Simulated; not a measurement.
# Pt3BF, a composed functional: a self-consistent calculation at fixed positions

Program: an electronic-structure code (development build), plane waves with its own PAW datasets. The cell is a known structure type with other elements put in, at an estimated volume. It was generated, and needn't be a real material.

## Input

Lengths are in Å, energies in eV and positions fractional. Keys for the starting density, mixing and convergence are left out.

```yaml
crystal:
  lattice:
    - [3.64814, 0.0, 0.0]
    - [0.0, 3.64814, 0.0]
    - [0.0, 0.0, 4.621587]
  atoms:
    - { symbol: Pt, position: [0.0, 0.5, 0.5] }
    - { symbol: Pt, position: [0.5, 0.0, 0.5] }
    - { symbol: B, position: [0.5, 0.5, 0.665] }
    - { symbol: F, position: [0.0, 0.0, 0.0] }
    - { symbol: Pt, position: [0.5, 0.5, 0.1076] }
kpoints:
  mp_grid: { grid: [5, 5, 4], shift: [0.5, 0.5, 0.0] }
magnetization:
  spin_polarized: false
scf:
  occupations: { method: cold, width: 0.0121 }
  lower_state_search: "off"
hamiltonian:
  pseudopotentials: { kind: paw }
  xc: { exchange: r2scan, correlation: pbe }
basis:
  ecutwfc: 500
```

## Result

- Free energy: -38566.8503 eV per cell, -7713.3701 eV per atom (its zero depends on the PAW datasets)
- Energy extrapolated to zero smearing: -38566.8503 eV per cell
- Valence electrons: 64
- k-points at the start of the run: 18
- Spin: not polarised

Electrons near each atom are the smooth valence density's integral over a sphere (radii in Å: Pt 1.40, B 1.15, F 0.96). The spheres may overlap, only waves up to 11 Å⁻¹ are summed, and the values aren't ionic charges.

| Atom | Electrons |
|---|---|
| Pt 1 | 17.69 |
| Pt 2 | 17.69 |
| B 3 | 4.05 |
| F 4 | 6.66 |
| Pt 5 | 17.15 |

Long-wave Fourier components of the smooth valence density, as its integral over the cell times exp(-iG·r), in electrons:

| h k l | d, Å | Re | Im |
|---|---|---|---|
| 0 0 1 | 4.622 | -12.2 | -7.11 |
| 0 1 0 | 3.648 | -8.33 | 0.00 |
| 1 0 0 | 3.648 | -8.33 | 0.00 |
| 0 1 1 | 2.864 | -2.06 | 5.40 |
| 0 1 -1 | 2.864 | -2.06 | -5.40 |
| 1 0 1 | 2.864 | -2.06 | 5.40 |
| 1 0 -1 | 2.864 | -2.06 | -5.40 |
| 1 1 0 | 2.580 | -3.17 | 0.00 |
| 1 -1 0 | 2.580 | -3.17 | 0.00 |
| 0 0 2 | 2.311 | 21.8 | -8.72 |
| 1 1 1 | 2.252 | 25.7 | -4.20 |
| 1 1 -1 | 2.252 | 25.7 | 4.20 |
| 1 -1 1 | 2.252 | 25.7 | -4.20 |
| 1 -1 -1 | 2.252 | 25.7 | 4.20 |

This state isn't known to be the ground state.
